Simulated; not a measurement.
# Ge6Ti10, a composed functional: a self-consistent calculation at fixed positions

Program: an electronic-structure code (development build), plane waves with its own PAW datasets. The cell is strained, with displaced atoms. It was generated, and needn't be a real material.

## Input

Lengths are in Å, energies in eV and positions fractional. Keys for the starting density, mixing and convergence are left out.

```yaml
crystal:
  lattice:
    - [3.693726, 6.40827, -0.022423]
    - [-3.770425, 6.452552, -0.02461]
    - [0.001516, -0.018818, 5.197866]
  atoms:
    - { symbol: Ge, position: [0.597839, 0.402722, 0.247604] }
    - { symbol: Ge, position: [0.590228, 0.996894, 0.752087] }
    - { symbol: Ge, position: [0.013243, 0.612748, 0.262364] }
    - { symbol: Ge, position: [0.395212, 0.611263, 0.777894] }
    - { symbol: Ge, position: [0.415697, 0.994607, 0.268371] }
    - { symbol: Ge, position: [0.997395, 0.402266, 0.751851] }
    - { symbol: Ti, position: [0.346706, 0.327738, 0.002925] }
    - { symbol: Ti, position: [0.671224, 0.64899, 0.505623] }
    - { symbol: Ti, position: [0.667663, 0.647445, 0.975564] }
    - { symbol: Ti, position: [0.337113, 0.325205, 0.507781] }
    - { symbol: Ti, position: [0.228878, 0.784773, 0.232787] }
    - { symbol: Ti, position: [0.226937, 0.995058, 0.755966] }
    - { symbol: Ti, position: [0.982471, 0.229881, 0.246022] }
    - { symbol: Ti, position: [0.779074, 0.222487, 0.72149] }
    - { symbol: Ti, position: [0.763793, 0.97259, 0.260927] }
    - { symbol: Ti, position: [0.998994, 0.776802, 0.754314] }
kpoints:
  mp_grid: { grid: [3, 3, 4], shift: [0.0, 0.0, 0.5] }
magnetization:
  spin_polarized: false
scf:
  occupations: { method: fermi_dirac }
  lower_state_search: "off"
hamiltonian:
  pseudopotentials: { kind: paw }
  xc: { exchange: { rpbe: 0.41, pbe: 0.59 }, correlation: lyp }
basis:
  ecutwfc: 420
```

## Result

- Free energy: -50812.2238 eV per cell, -3175.7640 eV per atom (its zero depends on the PAW datasets)
- Energy extrapolated to zero smearing: -50811.9738 eV per cell
- Valence electrons: 204
- k-points at the start of the run: 18
- Spin: not polarised

Electrons near each atom are the smooth valence density's integral over a sphere (radii in Å: Ge 1.40, Ti 1.40). The spheres may overlap, only waves up to 11 Å⁻¹ are summed, and the values aren't ionic charges.

| Atom | Electrons |
|---|---|
| Ge 1 | 13.42 |
| Ge 2 | 13.37 |
| Ge 3 | 13.39 |
| Ge 4 | 13.49 |
| Ge 5 | 13.37 |
| Ge 6 | 13.40 |
| Ti 7 | 11.25 |
| Ti 8 | 11.33 |
| Ti 9 | 11.36 |
| Ti 10 | 11.26 |
| Ti 11 | 11.01 |
| Ti 12 | 10.98 |
| Ti 13 | 10.87 |
| Ti 14 | 10.92 |
| Ti 15 | 11.01 |
| Ti 16 | 10.94 |

Long-wave Fourier components of the smooth valence density, as its integral over the cell times exp(-iG·r), in electrons:

| h k l | d, Å | Re | Im |
|---|---|---|---|
| 0 1 0 | 6.489 | -9.02 | 2.73 |
| 1 1 0 | 6.430 | -8.27 | -0.78 |
| 1 0 0 | 6.422 | -11.8 | 1.13 |
| 0 0 1 | 5.198 | -0.34 | 2.05 |
| 0 1 -1 | 4.065 | -2.82 | 3.80 |
| 1 1 -1 | 4.057 | 0.01 | 0.05 |
| 0 1 1 | 4.049 | -2.48 | 1.96 |
| 1 0 -1 | 4.047 | -2.17 | -4.37 |
| 1 0 1 | 4.034 | -1.29 | -2.98 |
| 1 1 1 | 4.028 | 8.13 | -1.44 |
| 1 2 0 | 3.736 | -9.65 | 3.57 |
| 1 -1 0 | 3.732 | -7.52 | -3.06 |
| 2 1 0 | 3.698 | 0.30 | -0.46 |
| 0 2 0 | 3.244 | 2.76 | 2.43 |

This state isn't known to be the ground state.
